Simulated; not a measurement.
# P6Ba2Te2, a composed functional: a self-consistent calculation at fixed positions

Program: an electronic-structure code (development build), plane waves with its own PAW datasets. The cell is a known structure type with other elements put in, at an estimated volume. It was generated, and needn't be a real material.

## Input

Lengths are in Å, energies in eV and positions fractional. Keys for the starting density, mixing and convergence are left out.

```yaml
crystal:
  lattice:
    - [5.124145, 0.0, 0.0]
    - [0.0, 6.573018, 0.0]
    - [-2.21838, 0.0, 7.537426]
  atoms:
    - { symbol: P, position: [0.179, 0.012, 0.326] }
    - { symbol: P, position: [0.821, 0.512, 0.674] }
    - { symbol: P, position: [0.821, 0.988, 0.674] }
    - { symbol: P, position: [0.179, 0.488, 0.326] }
    - { symbol: P, position: [0.657, 0.25, 0.108] }
    - { symbol: P, position: [0.343, 0.75, 0.892] }
    - { symbol: Ba, position: [0.3382, 0.25, 0.6888] }
    - { symbol: Ba, position: [0.6618, 0.75, 0.3112] }
    - { symbol: Te, position: [0.0704, 0.25, 0.1488] }
    - { symbol: Te, position: [0.9296, 0.75, 0.8512] }
kpoints:
  mp_grid: { grid: [2, 2, 2], shift: [0, 0, 0] }
magnetization:
  spin_polarized: false
scf:
  occupations: { method: fermi_dirac }
hamiltonian:
  pseudopotentials: { kind: paw }
  xc: { exchange: pbe, correlation: pbe, exx: { coeff: 0.376 } }
basis:
  ecutwfc: 420
```

## Result

The hybrid ran on the mesh above. Its free energy and density were then corrected to a 4×3×3 mesh, by adding the change that a PBE run showed between the two meshes.

- Free energy: -30407.7993 eV per cell, -3040.7799 eV per atom (its zero depends on the PAW datasets)
- Valence electrons: 82
- k-points at the start of the run: 8
- Spin: not polarised

Electrons near each atom are the smooth valence density's integral over a sphere (radii in Å: P 1.39, Ba 1.40, Te 1.40). The spheres may overlap, only waves up to 11 Å⁻¹ are summed, and the values aren't ionic charges.

| Atom | Electrons |
|---|---|
| P 1 | 4.88 |
| P 2 | 4.88 |
| P 3 | 4.88 |
| P 4 | 4.88 |
| P 5 | 4.81 |
| P 6 | 4.81 |
| Ba 7 | 7.42 |
| Ba 8 | 7.42 |
| Te 9 | 15.14 |
| Te 10 | 15.14 |

Long-wave Fourier components of the smooth valence density, as its integral over the cell times exp(-iG·r), in electrons:

| h k l | d, Å | Re | Im |
|---|---|---|---|
| 0 0 1 | 7.537 | 9.71 | 0.00 |
| 0 1 1 | 4.954 | -13.8 | 0.00 |
| 0 1 -1 | 4.954 | 13.8 | 0.00 |
| 1 0 0 | 4.916 | 18.2 | 0.00 |
| 1 0 -1 | 4.781 | 16.3 | 0.00 |
| 1 1 0 | 3.937 | -14.4 | 0.00 |
| 1 -1 0 | 3.937 | 14.4 | 0.00 |
| 1 1 -1 | 3.866 | 21.0 | 0.00 |
| 1 -1 -1 | 3.866 | -21.0 | 0.00 |
| 0 0 2 | 3.769 | -18.7 | 0.00 |
| 1 0 1 | 3.671 | 3.55 | 0.00 |
| 1 0 -2 | 3.507 | -2.40 | 0.00 |
| 0 2 0 | 3.287 | -23.6 | 0.00 |
| 0 1 2 | 3.269 | -28.0 | 0.00 |

This state isn't known to be the ground state.
